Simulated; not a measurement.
# Ni4Cd4, PBE: a self-consistent calculation at fixed positions

Program: an electronic-structure code (development build), plane waves with its own PAW datasets. The cell is a slab in vacuum. It was generated, and needn't be a real material.

## Input

Lengths are in Å, energies in eV and positions fractional. Keys for the starting density, mixing and convergence are left out.

```yaml
crystal:
  lattice:
    - [4.11589, 0.0, 0.0]
    - [0.055984, -4.105531, 0.0]
    - [0.0, 0.0, 21.73420114]
  atoms:
    - { symbol: Ni, position: [0.485294, 0.986556, 0.46750517] }
    - { symbol: Ni, position: [0.480572, 0.03436, 0.60891132] }
    - { symbol: Ni, position: [0.994337, 0.490861, 0.47116711] }
    - { symbol: Ni, position: [0.016386, 0.48767, 0.60294913] }
    - { symbol: Cd, position: [0.006149, 0.030805, 0.39958207] }
    - { symbol: Cd, position: [0.00312, 0.001458, 0.53428434] }
    - { symbol: Cd, position: [0.482229, 0.509649, 0.39108868] }
    - { symbol: Cd, position: [0.477378, 0.524657, 0.54095025] }
kpoints:
  mp_grid: { grid: [5, 5, 1], shift: [0.0, 0.5, 0.0] }
magnetization:
  spin_polarized: false
scf:
  occupations: { method: fermi_dirac }
  lower_state_search: "off"
hamiltonian:
  pseudopotentials: { kind: paw }
  xc: pbe
efield:
  axis: 3
  dipole_correction: true
  amplitude: -0.296
basis:
  ecutwfc: 420
```

## Result

- Free energy: -56371.9425 eV per cell, -7046.4928 eV per atom (its zero depends on the PAW datasets)
- Energy extrapolated to zero smearing: -56371.8472 eV per cell
- Valence electrons: 152
- k-points at the start of the run: 13
- Spin: not polarised

Electrons near each atom are the smooth valence density's integral over a sphere (radii in Å: Ni 1.38, Cd 1.40). The spheres may overlap, only waves up to 11 Å⁻¹ are summed, and the values aren't ionic charges.

| Atom | Electrons |
|---|---|
| Ni 1 | 17.87 |
| Ni 2 | 17.41 |
| Ni 3 | 17.89 |
| Ni 4 | 17.56 |
| Cd 5 | 18.99 |
| Cd 6 | 19.34 |
| Cd 7 | 18.88 |
| Cd 8 | 19.34 |

Long-wave Fourier components of the smooth valence density, as its integral over the cell times exp(-iG·r), in electrons:

| h k l | d, Å | Re | Im |
|---|---|---|---|
| 0 0 1 | 21.734 | -133 | 0.37 |
| 0 0 2 | 10.867 | 85.0 | -1.22 |
| 0 0 3 | 7.245 | -28.1 | 2.47 |
| 0 0 4 | 5.434 | -15.3 | -3.44 |
| 0 0 5 | 4.347 | 32.5 | 3.34 |
| 1 0 0 | 4.115 | 0.35 | -9.31 |
| 0 1 0 | 4.106 | -0.42 | -3.86 |
| 1 0 1 | 4.044 | -0.29 | 7.82 |
| 1 0 -1 | 4.044 | -2.50 | 7.98 |
| 0 1 1 | 4.034 | 1.17 | 2.70 |
| 0 1 -1 | 4.034 | -1.05 | 2.47 |
| 1 0 2 | 3.849 | 1.85 | -3.95 |
| 1 0 -2 | 3.849 | 5.61 | -4.65 |
| 0 1 2 | 3.841 | -0.64 | 1.70 |

This state isn't known to be the ground state.
